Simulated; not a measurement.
# F, a composed functional: a self-consistent calculation at fixed positions

Program: an electronic-structure code (development build), plane waves with its own PAW datasets. The system is an isolated atom, molecule or cluster in a periodic box.

## Input

Lengths are in Å, energies in eV and positions fractional. Keys for the starting density, mixing and convergence are left out.

```yaml
crystal:
  lattice:
    - [10.561209, 0.0, 0.0]
    - [0.0, 10.157141, 0.0]
    - [0.0, 0.0, 9.000604]
  atoms:
    - { symbol: F, position: [0.249713, 0.927381, 0.598676] }
kpoints:
  mp_grid: { grid: [1, 1, 1], shift: [0.0, 0.0, 0.0] }
magnetization:
  spin_polarized: false
scf:
  occupations: { method: fermi_dirac }
  lower_state_search: "off"
hamiltonian:
  pseudopotentials: { kind: paw }
  xc: { exchange: r2scan, correlation: pbe }
basis:
  ecutwfc: 500
```

## Result

- Free energy: -804.7518 eV per cell, -804.7518 eV per atom (its zero depends on the PAW datasets)
- Energy extrapolated to zero smearing: -804.6166 eV per cell
- Valence electrons: 7
- k-points at the start of the run: 1
- Spin: not polarised

Electrons near each atom are the smooth valence density's integral over a sphere (radii in Å: F 0.96). The spheres may overlap, only waves up to 11 Å⁻¹ are summed, and the values aren't ionic charges.

| Atom | Electrons |
|---|---|
| F 1 | 6.28 |

Long-wave Fourier components of the smooth valence density, as its integral over the cell times exp(-iG·r), in electrons:

| h k l | d, Å | Re | Im |
|---|---|---|---|
| 1 0 0 | 10.561 | 0.01 | -6.83 |
| 0 1 0 | 10.157 | 6.12 | 3.00 |
| 0 0 1 | 9.001 | -5.51 | 3.93 |
| 1 1 0 | 7.321 | 2.94 | -5.97 |
| 1 -1 0 | 7.321 | -2.92 | -5.98 |
| 1 0 1 | 6.850 | 3.83 | 5.38 |
| 1 0 -1 | 6.850 | -3.85 | 5.37 |
| 0 1 1 | 6.736 | -6.51 | 1.07 |
| 0 1 -1 | 6.736 | -3.13 | -5.81 |
| 1 1 1 | 5.679 | 1.04 | 6.36 |
| 1 1 -1 | 5.679 | -5.68 | 3.05 |
| 1 -1 1 | 5.679 | 5.67 | 3.07 |
| 1 -1 -1 | 5.679 | -1.06 | 6.36 |
| 2 0 0 | 5.281 | -6.36 | -0.02 |

This state isn't known to be the ground state.
